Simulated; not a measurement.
# Li2SnZn, PBE: a self-consistent calculation at fixed positions

Program: an electronic-structure code (development build), plane waves with its own PAW datasets. The cell is strained, with displaced atoms. It was generated, and needn't be a real material.

## Input

Lengths are in Å, energies in eV and positions fractional. Keys for the starting density, mixing and convergence are left out.

```yaml
crystal:
  lattice:
    - [0.054009, 3.228799, 3.407393]
    - [3.299321, 0.061347, 3.400055]
    - [3.297394, 3.219535, 0.063274]
  atoms:
    - { symbol: Li, position: [0.301378, 0.162557, 0.29527] }
    - { symbol: Li, position: [0.723361, 0.782672, 0.718098] }
    - { symbol: Sn, position: [0.026641, 0.032217, 0.938862] }
    - { symbol: Zn, position: [0.574142, 0.45031, 0.459104] }
kpoints:
  mp_grid: { grid: [5, 5, 5], shift: [0.5, 0.0, 0.5] }
magnetization:
  spin_polarized: false
scf:
  occupations: { method: fermi_dirac }
  lower_state_search: "off"
hamiltonian:
  pseudopotentials: { kind: paw }
  xc: pbe
basis:
  ecutwfc: 420
```

## Result

- Free energy: -9753.3438 eV per cell, -2438.3360 eV per atom (its zero depends on the PAW datasets)
- Energy extrapolated to zero smearing: -9753.3243 eV per cell
- Valence electrons: 32
- k-points at the start of the run: 63
- Spin: not polarised

Electrons near each atom are the smooth valence density's integral over a sphere (radii in Å: Li 1.40, Sn 1.40, Zn 1.40). The spheres may overlap, only waves up to 11 Å⁻¹ are summed, and the values aren't ionic charges.

| Atom | Electrons |
|---|---|
| Li 1 | 2.90 |
| Li 2 | 2.86 |
| Sn 3 | 12.27 |
| Zn 4 | 11.04 |

Long-wave Fourier components of the smooth valence density, as its integral over the cell times exp(-iG·r), in electrons:

| h k l | d, Å | Re | Im |
|---|---|---|---|
| 1 1 1 | 3.852 | 0.87 | -0.81 |
| 1 0 0 | 3.768 | 0.10 | 2.69 |
| 0 0 1 | 3.756 | -1.16 | 1.28 |
| 0 1 0 | 3.756 | 2.10 | -4.56 |
| 1 1 0 | 3.371 | 13.3 | -5.00 |
| 0 1 1 | 3.271 | 12.2 | 5.86 |
| 1 0 1 | 3.193 | 13.5 | 0.44 |
| 1 2 1 | 2.367 | 16.0 | 2.41 |
| 2 1 1 | 2.343 | 15.9 | -3.59 |
| 1 0 -1 | 2.328 | 13.8 | -8.12 |
| 1 1 2 | 2.303 | 15.3 | 4.93 |
| 0 1 -1 | 2.294 | 14.7 | -2.47 |
| 1 -1 0 | 2.267 | 13.5 | -5.35 |
| 2 2 1 | 2.042 | -1.39 | -1.54 |

This state isn't known to be the ground state.
